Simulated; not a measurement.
# O8Zn2Ag4Ge2, r2SCAN: a self-consistent calculation at fixed positions

Program: an electronic-structure code (development build), plane waves with its own PAW datasets. The cell is disordered. It was generated, and needn't be a real material.

## Input

Lengths are in Å, energies in eV and positions fractional. Keys for the starting density, mixing and convergence are left out.

```yaml
crystal:
  lattice:
    - [6.61998, 0.334212, 0.594943]
    - [-0.028076, 6.766665, 0.387656]
    - [0.619211, 1.062743, 5.487783]
  atoms:
    - { symbol: O, position: [0.823965, 0.619963, 0.34232] }
    - { symbol: O, position: [0.999346, 0.321105, 0.11081] }
    - { symbol: Zn, position: [0.455448, 0.963543, 0.502299] }
    - { symbol: Zn, position: [0.030243, 0.334378, 0.522842] }
    - { symbol: O, position: [0.959525, 0.661808, 0.677007] }
    - { symbol: O, position: [0.902331, 0.149258, 0.920354] }
    - { symbol: O, position: [0.698816, 0.214701, 0.714392] }
    - { symbol: O, position: [0.801712, 0.928238, 0.804995] }
    - { symbol: Ag, position: [0.901571, 0.968501, 0.351971] }
    - { symbol: Ag, position: [0.44973, 0.568048, 0.813032] }
    - { symbol: Ge, position: [0.110381, 0.833367, 0.905605] }
    - { symbol: Ge, position: [0.305001, 0.182164, 0.835417] }
    - { symbol: O, position: [0.55472, 0.986816, 0.013926] }
    - { symbol: O, position: [0.79412, 0.425187, 0.843047] }
    - { symbol: Ag, position: [0.627132, 0.346663, 0.286452] }
    - { symbol: Ag, position: [0.301635, 0.66895, 0.315674] }
kpoints:
  mp_grid: { grid: [3, 3, 4], shift: [0.5, 0.0, 0.5] }
magnetization:
  spin_polarized: false
scf:
  occupations: { method: fermi_dirac }
  lower_state_search: "off"
hamiltonian:
  pseudopotentials: { kind: paw }
  xc: r2scan
basis:
  ecutwfc: 500
```

## Result

- Free energy: -50188.4818 eV per cell, -3136.7801 eV per atom (its zero depends on the PAW datasets)
- Energy extrapolated to zero smearing: -50188.3150 eV per cell
- Valence electrons: 176
- k-points at the start of the run: 18
- Spin: not polarised

Electrons near each atom are the smooth valence density's integral over a sphere (radii in Å: O 0.95, Zn 1.40, Ag 1.40, Ge 1.40). The spheres may overlap, only waves up to 11 Å⁻¹ are summed, and the values aren't ionic charges.

| Atom | Electrons |
|---|---|
| O 1 | 5.34 |
| O 2 | 5.37 |
| Zn 3 | 10.97 |
| Zn 4 | 10.89 |
| O 5 | 5.33 |
| O 6 | 5.35 |
| O 7 | 5.35 |
| O 8 | 5.33 |
| Ag 9 | 17.85 |
| Ag 10 | 17.87 |
| Ge 11 | 12.57 |
| Ge 12 | 12.57 |
| O 13 | 5.33 |
| O 14 | 5.31 |
| Ag 15 | 17.84 |
| Ag 16 | 17.87 |

Long-wave Fourier components of the smooth valence density, as the integral over the cell of the density times exp(-iG·r), in electrons:

| h k l | d, Å | Re | Im |
|---|---|---|---|
| 0 1 0 | 6.573 | 0.20 | -2.00 |
| 1 0 0 | 6.512 | 0.28 | 3.43 |
| 0 0 1 | 5.344 | -5.75 | 3.36 |
| 0 1 1 | 4.737 | 5.19 | -1.10 |
| 1 1 0 | 4.628 | 34.7 | 5.32 |
| 1 -1 0 | 4.624 | -6.80 | 4.16 |
| 1 0 1 | 4.608 | 8.20 | -9.54 |
| 1 1 1 | 4.203 | 14.4 | -18.2 |
| 1 0 -1 | 3.777 | -12.4 | -3.04 |
| 0 1 -1 | 3.733 | -2.48 | -4.60 |
| 1 -1 -1 | 3.543 | 5.65 | -18.1 |
| 1 -1 1 | 3.453 | 13.2 | 2.89 |
| 0 2 0 | 3.287 | 1.24 | 5.37 |
| 2 0 0 | 3.256 | 13.5 | 22.9 |

This state isn't known to be the ground state.
